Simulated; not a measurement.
# Ru2Sn8N2, a composed functional +U: a self-consistent calculation at fixed positions

Program: an electronic-structure code (development build), plane waves with its own PAW datasets. The cell is a known structure type with other elements put in, then strained and with its atoms displaced. It was generated, and needn't be a real material.

## Input

Lengths are in Å, energies in eV and positions fractional. Keys for the starting density, mixing and convergence are left out.

```yaml
crystal:
  lattice:
    - [0.034071, 6.664124, 0.110114]
    - [6.631542, 0.034071, 0.09732]
    - [3.252168, 3.257858, -5.358189]
  atoms:
    - { symbol: Ru, position: [0.241373, 0.23592, 0.507672] }
    - { symbol: Ru, position: [0.784839, 0.736405, 0.468549] }
    - { symbol: Sn, position: [0.695676, 0.505336, 0.283099] }
    - { symbol: Sn, position: [0.526717, 0.052875, 0.2533] }
    - { symbol: Sn, position: [0.007734, 0.249911, 0.236183] }
    - { symbol: Sn, position: [0.1692, 0.713725, 0.294424] }
    - { symbol: Sn, position: [0.768102, 0.279614, 0.734119] }
    - { symbol: Sn, position: [0.002351, 0.818524, 0.705467] }
    - { symbol: Sn, position: [0.446689, 0.959435, 0.726936] }
    - { symbol: Sn, position: [0.302286, 0.481709, 0.729708] }
    - { symbol: "N", position: [0.973838, 0.980327, 0.034438] }
    - { symbol: "N", position: [0.515607, 0.477281, 0.999324] }
kpoints:
  mp_grid: { grid: [3, 3, 4], shift: [0.0, 0.0, 0.0] }
magnetization:
  spin_polarized: false
scf:
  occupations: { method: tetrahedron }
  lower_state_search: "off"
hamiltonian:
  pseudopotentials: { kind: paw }
  xc: { exchange: r2scan, correlation: pbesol }
  hubbard:
    projectors: all-electron-ortho-atomic
    sites: [{ species: Ru, l: d, u: 1.41, j: 0.42 }]
basis:
  ecutwfc: 500
```

## Result

- Free energy: -60938.9314 eV per cell, -5078.2443 eV per atom (its zero depends on the PAW datasets)
- Valence electrons: 154
- k-points at the start of the run: 19
- Spin: not polarised

Electrons near each atom are the smooth valence density's integral over a sphere (radii in Å: Ru 1.40, Sn 1.40, N 1.02). The spheres may overlap, only waves up to 11 Å⁻¹ are summed, and the values aren't ionic charges.

| Atom | Electrons |
|---|---|
| Ru 1 | 15.26 |
| Ru 2 | 15.39 |
| Sn 3 | 12.32 |
| Sn 4 | 12.25 |
| Sn 5 | 12.27 |
| Sn 6 | 12.41 |
| Sn 7 | 12.25 |
| Sn 8 | 12.26 |
| Sn 9 | 12.24 |
| Sn 10 | 12.25 |
| N 11 | 4.42 |
| N 12 | 4.38 |

Eigenvalues of the Hubbard occupation matrices (for one spin):

- Ru 1 4d: 0.73 0.75 0.77 0.78 0.79
- Ru 2 4d: 0.65 0.75 0.77 0.81 0.83

Long-wave Fourier components of the smooth valence density, as its integral over the cell times exp(-iG·r), in electrons:

| h k l | d, Å | Re | Im |
|---|---|---|---|
| 1 0 0 | 5.771 | 3.85 | -0.45 |
| 0 1 0 | 5.741 | -0.80 | -3.04 |
| 1 0 1 | 5.604 | 4.52 | -2.33 |
| 0 1 1 | 5.594 | 0.49 | -1.56 |
| 0 0 1 | 5.458 | -30.4 | -2.90 |
| 1 1 1 | 4.721 | 10.9 | 6.04 |
| 1 -1 0 | 4.677 | 4.57 | -11.0 |
| 1 1 0 | 3.651 | -6.59 | 3.23 |
| 1 -1 -1 | 3.556 | -8.85 | 7.03 |
| 1 -1 1 | 3.547 | -13.9 | 8.60 |
| 1 1 2 | 3.495 | -17.3 | -2.15 |
| 2 0 1 | 3.331 | 0.87 | -6.73 |
| 0 2 1 | 3.315 | 1.68 | 7.97 |
| 1 0 -1 | 3.239 | -10.4 | 6.32 |

This state isn't known to be the ground state.
